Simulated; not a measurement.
# Si4Al4Sr6, a composed functional: a self-consistent calculation at fixed positions

Program: an electronic-structure code (development build), plane waves with its own PAW datasets. The cell is a slab in vacuum. It was generated, and needn't be a real material.

## Input

Lengths are in Å, energies in eV and positions fractional. Keys for the starting density, mixing and convergence are left out.

```yaml
crystal:
  lattice:
    - [9.986382, 0.0, 0.0]
    - [-1.954245, 6.036677, 0.0]
    - [0.0, 0.0, 21.5930693]
  atoms:
    - { symbol: Si, position: [0.721788, 0.266403, 0.39832961] }
    - { symbol: Si, position: [0.697592, 0.793544, 0.53430023] }
    - { symbol: Si, position: [0.276395, 0.529064, 0.39381771] }
    - { symbol: Si, position: [0.259796, 0.086342, 0.53645581] }
    - { symbol: Al, position: [0.858964, 0.122386, 0.46562272] }
    - { symbol: Al, position: [0.843136, 0.67806, 0.60635518] }
    - { symbol: Al, position: [0.127352, 0.247747, 0.4664224] }
    - { symbol: Al, position: [0.104965, 0.796905, 0.60509705] }
    - { symbol: Sr, position: [0.992017, 0.664168, 0.46627153] }
    - { symbol: Sr, position: [0.970259, 0.227387, 0.60405455] }
    - { symbol: Sr, position: [0.361842, 0.082597, 0.39498324] }
    - { symbol: Sr, position: [0.347502, 0.630672, 0.53465442] }
    - { symbol: Sr, position: [0.624553, 0.690871, 0.39364483] }
    - { symbol: Sr, position: [0.615591, 0.263155, 0.53743744] }
kpoints:
  mp_grid: { grid: [2, 3, 1], shift: [0.0, 0.5, 0.0] }
magnetization:
  spin_polarized: false
scf:
  occupations: { method: fermi_dirac }
  lower_state_search: "off"
hamiltonian:
  pseudopotentials: { kind: paw }
  xc: { exchange: r2scan, correlation: pbesol }
efield:
  axis: 3
  dipole_correction: true
basis:
  ecutwfc: 500
```

## Result

- Free energy: -26106.9817 eV per cell, -1864.7844 eV per atom (its zero depends on the PAW datasets)
- Energy extrapolated to zero smearing: -26106.8103 eV per cell
- Valence electrons: 88
- k-points at the start of the run: 4
- Spin: not polarised

Electrons near each atom are the smooth valence density's integral over a sphere (radii in Å: Si 1.40, Al 1.40, Sr 1.40). The spheres may overlap, only waves up to 11 Å⁻¹ are summed, and the values aren't ionic charges.

| Atom | Electrons |
|---|---|
| Si 1 | 3.17 |
| Si 2 | 3.27 |
| Si 3 | 3.12 |
| Si 4 | 3.30 |
| Al 5 | 2.18 |
| Al 6 | 2.07 |
| Al 7 | 2.20 |
| Al 8 | 2.02 |
| Sr 9 | 8.02 |
| Sr 10 | 8.01 |
| Sr 11 | 8.00 |
| Sr 12 | 8.04 |
| Sr 13 | 8.00 |
| Sr 14 | 8.03 |

Long-wave Fourier components of the smooth valence density, as its integral over the cell times exp(-iG·r), in electrons:

| h k l | d, Å | Re | Im |
|---|---|---|---|
| 0 0 1 | 21.593 | -76.1 | -4.47 |
| 0 0 2 | 10.796 | 46.7 | 5.76 |
| 1 0 0 | 9.501 | -1.79 | 0.72 |
| 1 0 1 | 8.696 | 0.27 | 9.44 |
| 1 0 -1 | 8.696 | 2.87 | -10.2 |
| 0 0 3 | 7.198 | -14.5 | -2.67 |
| 1 0 2 | 7.133 | 0.81 | -13.3 |
| 1 0 -2 | 7.133 | -2.66 | 12.6 |
| 0 1 0 | 6.037 | -3.99 | -0.55 |
| 1 -1 0 | 6.000 | -2.29 | -1.18 |
| 0 1 1 | 5.814 | 7.51 | 0.35 |
| 0 1 -1 | 5.814 | 0.37 | -0.27 |
| 1 -1 1 | 5.781 | -1.38 | -0.19 |
| 1 -1 -1 | 5.781 | 6.73 | 3.07 |

This state isn't known to be the ground state.
